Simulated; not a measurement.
# SmGe2Rh2, a composed functional: a self-consistent calculation at fixed positions

Program: an electronic-structure code (development build), plane waves with its own PAW datasets. The cell is a known structure type with other elements put in, at an estimated volume. It was generated, and needn't be a real material.

## Input

Lengths are in Å, energies in eV and positions fractional. Keys for the starting density, mixing and convergence are left out.

```yaml
crystal:
  lattice:
    - [0.0, 4.19845173, 0.0]
    - [4.19845173, 0.0, 0.0]
    - [2.09922586, 2.09922586, -5.22222781]
  atoms:
    - { symbol: Sm, position: [0.0, 0.0, 0.0] }
    - { symbol: Ge, position: [0.378, 0.378, 0.244] }
    - { symbol: Ge, position: [0.622, 0.622, 0.756] }
    - { symbol: Rh, position: [0.75, 0.25, 0.5] }
    - { symbol: Rh, position: [0.25, 0.75, 0.5] }
kpoints:
  mp_grid: { grid: [5, 5, 4], shift: [0.5, 0.5, 0.0] }
magnetization:
  spin_polarized: false
scf:
  occupations: { method: fermi_dirac }
  lower_state_search: standard
hamiltonian:
  pseudopotentials: { kind: paw }
  xc: { exchange: r2scan, correlation: pbe }
basis:
  ecutwfc: 500
```

## Result

- Free energy: -29690.9749 eV per cell, -5938.1950 eV per atom (its zero depends on the PAW datasets)
- Energy extrapolated to zero smearing: -29690.8905 eV per cell
- Valence electrons: 78
- k-points at the start of the run: 51 (the crystal's symmetry wasn't imposed)
- Spin: not polarised

Electrons near each atom are the smooth valence density's integral over a sphere (radii in Å: Sm 1.40, Ge 1.40, Rh 1.40). The spheres may overlap, only waves up to 11 Å⁻¹ are summed, and the values aren't ionic charges.

| Atom | Electrons |
|---|---|
| Sm 1 | 13.66 |
| Ge 2 | 13.34 |
| Ge 3 | 13.34 |
| Rh 4 | 16.44 |
| Rh 5 | 16.44 |

Long-wave Fourier components of the smooth valence density, as its integral over the cell times exp(-iG·r), in electrons:

| h k l | d, Å | Re | Im |
|---|---|---|---|
| 0 0 1 | 5.222 | -15.5 | 0.00 |
| 0 1 0 | 3.896 | -5.15 | 0.00 |
| 1 0 0 | 3.896 | -5.14 | 0.00 |
| 0 1 1 | 3.896 | -5.15 | 0.00 |
| 1 0 1 | 3.896 | -5.14 | 0.00 |
| 1 1 1 | 2.969 | 6.49 | 0.00 |
| 1 -1 0 | 2.969 | 6.48 | 0.00 |
| 0 1 -1 | 2.680 | 19.7 | 0.00 |
| 1 0 -1 | 2.680 | 19.7 | 0.00 |
| 0 1 2 | 2.680 | 19.7 | 0.00 |
| 1 0 2 | 2.680 | 19.7 | 0.00 |
| 0 0 2 | 2.611 | 8.33 | 0.00 |
| 1 1 0 | 2.581 | 26.6 | 0.00 |
| 1 -1 1 | 2.581 | 26.6 | 0.00 |

This state isn't known to be the ground state.
